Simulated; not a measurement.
# Cu2Ba2Te6Y2, r2SCAN: a self-consistent calculation at fixed positions

Program: an electronic-structure code (development build), plane waves with its own PAW datasets. The cell is strained, with displaced atoms. It was generated, and needn't be a real material.

## Input

Lengths are in Å, energies in eV and positions fractional. Keys for the starting density, mixing and convergence are left out.

```yaml
crystal:
  lattice:
    - [4.192383, -0.008719, -0.134435]
    - [2.110758, -7.52911, 0.151261]
    - [0.344777, 0.335368, -11.420091]
  atoms:
    - { symbol: Cu, position: [0.435526, 0.084786, 0.765581] }
    - { symbol: Cu, position: [0.51453, 0.957093, 0.245022] }
    - { symbol: Ba, position: [0.773591, 0.468417, 0.76567] }
    - { symbol: Ba, position: [0.254448, 0.475446, 0.265278] }
    - { symbol: Te, position: [0.418503, 0.293173, 0.932748] }
    - { symbol: Te, position: [0.592894, 0.710372, 0.447643] }
    - { symbol: Te, position: [0.615238, 0.730883, 0.051374] }
    - { symbol: Te, position: [0.424616, 0.275495, 0.557341] }
    - { symbol: "Y", position: [0.983013, 0.009459, 0.987946] }
    - { symbol: "Y", position: [0.974894, 0.017077, 0.509193] }
    - { symbol: Te, position: [0.050659, 0.901666, 0.746455] }
    - { symbol: Te, position: [0.938672, 0.151623, 0.255204] }
kpoints:
  mp_grid: { grid: [5, 3, 2], shift: [0.5, 0.0, 0.5] }
magnetization:
  spin_polarized: false
scf:
  occupations: { method: fermi_dirac, width: 0.1487 }
  lower_state_search: "off"
hamiltonian:
  pseudopotentials: { kind: paw }
  xc: r2scan
basis:
  ecutwfc: 500
```

## Result

- Free energy: -74894.9952 eV per cell, -6241.2496 eV per atom (its zero depends on the PAW datasets)
- Energy extrapolated to zero smearing: -74894.9881 eV per cell
- Valence electrons: 176
- k-points at the start of the run: 15
- Spin: not polarised

Electrons near each atom are the smooth valence density's integral over a sphere (radii in Å: Cu 1.40, Ba 1.40, Te 1.40, Y 1.40). The spheres may overlap, only waves up to 11 Å⁻¹ are summed, and the values aren't ionic charges.

| Atom | Electrons |
|---|---|
| Cu 1 | 18.75 |
| Cu 2 | 18.44 |
| Ba 3 | 7.40 |
| Ba 4 | 7.37 |
| Te 5 | 14.39 |
| Te 6 | 14.20 |
| Te 7 | 14.22 |
| Te 8 | 14.34 |
| Y 9 | 8.83 |
| Y 10 | 8.90 |
| Te 11 | 14.41 |
| Te 12 | 14.37 |

Long-wave Fourier components of the smooth valence density, as the integral over the cell of the density times exp(-iG·r), in electrons:

| h k l | d, Å | Re | Im |
|---|---|---|---|
| 0 0 1 | 11.389 | 1.21 | 3.13 |
| 0 1 0 | 7.515 | 44.6 | -12.0 |
| 0 1 -1 | 6.449 | -12.0 | -1.19 |
| 0 1 1 | 6.110 | 15.7 | 2.76 |
| 0 0 2 | 5.694 | -17.7 | 6.97 |
| 0 1 -2 | 4.672 | -33.1 | 12.5 |
| 0 1 2 | 4.416 | -24.8 | 7.56 |
| 1 1 0 | 4.040 | -14.6 | -1.21 |
| 1 0 0 | 4.026 | -34.1 | 0.74 |
| 1 0 1 | 3.889 | 13.2 | 2.43 |
| 1 1 1 | 3.862 | -23.8 | 4.42 |
| 0 0 3 | 3.796 | -6.15 | 5.36 |
| 0 2 0 | 3.757 | 1.91 | -3.27 |
| 1 1 -1 | 3.755 | 15.1 | -3.32 |

This state isn't known to be the ground state.
